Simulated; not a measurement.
# PBO4Eu2Si4Al4, r2SCAN: a self-consistent calculation at fixed positions

Program: an electronic-structure code (development build), plane waves with its own PAW datasets. The cell is a stack of two films. It was generated, and needn't be a real material.

## Input

Lengths are in Å, energies in eV and positions fractional. Keys for the starting density, mixing and convergence are left out.

```yaml
crystal:
  lattice:
    - [4.086839, -0.053413, 0.059091]
    - [2.003744, -3.773682, 0.062763]
    - [0.246556, -0.168451, 18.310565]
  atoms:
    - { symbol: P, position: [0.269163, 0.935654, 0.171001] }
    - { symbol: B, position: [0.636655, 0.243907, 0.117255] }
    - { symbol: O, position: [0.652057, 0.362518, 0.041641] }
    - { symbol: O, position: [0.358162, 0.133504, 0.111117] }
    - { symbol: O, position: [0.938973, 0.962783, 0.140743] }
    - { symbol: O, position: [0.549133, 0.537211, 0.172673] }
    - { symbol: Eu, position: [0.240672, 0.448619, 0.415554] }
    - { symbol: Eu, position: [0.229858, 0.449083, 0.792735] }
    - { symbol: Si, position: [0.571112, 0.774732, 0.5139] }
    - { symbol: Si, position: [0.560794, 0.782309, 0.890099] }
    - { symbol: Si, position: [0.889048, 0.11097, 0.316387] }
    - { symbol: Si, position: [0.879439, 0.111711, 0.694086] }
    - { symbol: Al, position: [0.556912, 0.788748, 0.273862] }
    - { symbol: Al, position: [0.565055, 0.768518, 0.653215] }
    - { symbol: Al, position: [0.905898, 0.096973, 0.555327] }
    - { symbol: Al, position: [0.900294, 0.101179, 0.930549] }
kpoints:
  mp_grid: { grid: [5, 5, 1], shift: [0.5, 0.0, 0.5] }
magnetization:
  spin_polarized: false
scf:
  occupations: { method: methfessel_paxton, width: 0.2578 }
hamiltonian:
  pseudopotentials: { kind: paw }
  xc: r2scan
basis:
  ecutwfc: 500
```

## Result

- Free energy: -25455.7895 eV per cell, -1590.9868 eV per atom (its zero depends on the PAW datasets)
- Energy extrapolated to zero smearing: -25455.7885 eV per cell
- Valence electrons: 94
- k-points at the start of the run: 13
- Spin: not polarised

Electrons near each atom are the smooth valence density's integral over a sphere (radii in Å: P 1.39, B 1.15, O 0.95, Eu 1.40, Si 1.40, Al 1.40). The spheres may overlap, only waves up to 11 Å⁻¹ are summed, and the values aren't ionic charges.

| Atom | Electrons |
|---|---|
| P 1 | 9.54 |
| B 2 | 5.58 |
| O 3 | 5.70 |
| O 4 | 6.11 |
| O 5 | 6.33 |
| O 6 | 6.07 |
| Eu 7 | 14.71 |
| Eu 8 | 14.70 |
| Si 9 | 3.49 |
| Si 10 | 3.36 |
| Si 11 | 3.37 |
| Si 12 | 3.49 |
| Al 13 | 2.38 |
| Al 14 | 2.12 |
| Al 15 | 2.13 |
| Al 16 | 1.88 |

Long-wave Fourier components of the smooth valence density, as its integral over the cell times exp(-iG·r), in electrons:

| h k l | d, Å | Re | Im |
|---|---|---|---|
| 0 0 1 | 18.303 | 5.52 | -9.24 |
| 0 0 2 | 9.151 | -6.84 | -1.94 |
| 0 0 3 | 6.101 | -20.9 | -28.1 |
| 0 0 4 | 4.576 | -12.5 | 2.36 |
| 0 1 0 | 3.747 | -13.7 | -11.0 |
| 0 1 1 | 3.683 | 5.45 | -10.9 |
| 0 0 5 | 3.661 | 11.8 | 5.62 |
| 0 1 -1 | 3.658 | 7.09 | 2.86 |
| 1 1 0 | 3.591 | 3.22 | 14.4 |
| 1 0 0 | 3.584 | -6.19 | -14.3 |
| 1 1 1 | 3.546 | 2.87 | -14.1 |
| 1 0 1 | 3.528 | -1.52 | 12.5 |
| 1 0 -1 | 3.507 | -9.58 | 3.02 |
| 1 1 -1 | 3.502 | 12.9 | 2.81 |

This state isn't known to be the ground state.
